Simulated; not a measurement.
# Cs4Cd2Sb2, r2SCAN: a self-consistent calculation at fixed positions

Program: an electronic-structure code (development build), plane waves with its own PAW datasets. The cell is a known structure type with other elements put in, at an estimated volume. It was generated, and needn't be a real material.

## Input

Lengths are in Å, energies in eV and positions fractional. Keys for the starting density, mixing and convergence are left out.

```yaml
crystal:
  lattice:
    - [5.548607, 4.405934, 0.0]
    - [5.548607, -4.405934, 0.0]
    - [0.0, 0.0, -6.675336]
  atoms:
    - { symbol: Cs, position: [0.6822, 0.9744, 0.76] }
    - { symbol: Cs, position: [0.3178, 0.0256, 0.26] }
    - { symbol: Cs, position: [0.9744, 0.6822, 0.24] }
    - { symbol: Cs, position: [0.0256, 0.3178, 0.74] }
    - { symbol: Cd, position: [0.5023, 0.5023, 0.0] }
    - { symbol: Cd, position: [0.4977, 0.4977, 0.5] }
    - { symbol: Sb, position: [0.237, 0.763, 0.75] }
    - { symbol: Sb, position: [0.763, 0.237, 0.25] }
kpoints:
  mp_grid: { grid: [3, 3, 3], shift: [0.0, 0.0, 0.0] }
magnetization:
  spin_polarized: false
scf:
  occupations: { method: fermi_dirac }
  lower_state_search: "off"
hamiltonian:
  pseudopotentials: { kind: paw }
  xc: r2scan
basis:
  ecutwfc: 500
```

## Result

- Free energy: -52281.1980 eV per cell, -6535.1498 eV per atom (its zero depends on the PAW datasets)
- Energy extrapolated to zero smearing: -52281.1104 eV per cell
- Valence electrons: 106
- k-points at the start of the run: 8
- Spin: not polarised

Electrons near each atom are the smooth valence density's integral over a sphere (radii in Å: Cs 1.40, Cd 1.40, Sb 1.40). The spheres may overlap, only waves up to 11 Å⁻¹ are summed, and the values aren't ionic charges.

| Atom | Electrons |
|---|---|
| Cs 1 | 6.70 |
| Cs 2 | 6.70 |
| Cs 3 | 6.70 |
| Cs 4 | 6.70 |
| Cd 5 | 18.70 |
| Cd 6 | 18.70 |
| Sb 7 | 13.13 |
| Sb 8 | 13.13 |

Long-wave Fourier components of the smooth valence density, as its integral over the cell times exp(-iG·r), in electrons:

| h k l | d, Å | Re | Im |
|---|---|---|---|
| 0 1 0 | 6.901 | -26.4 | 0.00 |
| 1 0 0 | 6.901 | -26.4 | 0.00 |
| 1 1 0 | 5.549 | 47.0 | 0.00 |
| 0 1 1 | 4.798 | -15.6 | 1.24 |
| 0 1 -1 | 4.798 | 15.6 | 1.24 |
| 1 0 1 | 4.798 | 15.6 | 1.24 |
| 1 0 -1 | 4.798 | -15.6 | 1.24 |
| 1 -1 0 | 4.406 | 4.31 | 0.00 |
| 1 1 1 | 4.267 | 0.00 | 0.10 |
| 1 1 -1 | 4.267 | 0.00 | 0.10 |
| 1 -1 1 | 3.677 | -12.6 | 0.00 |
| 1 -1 -1 | 3.677 | 12.6 | 0.00 |
| 0 2 0 | 3.450 | 12.0 | 0.00 |
| 2 0 0 | 3.450 | 12.0 | 0.00 |

This state isn't known to be the ground state.
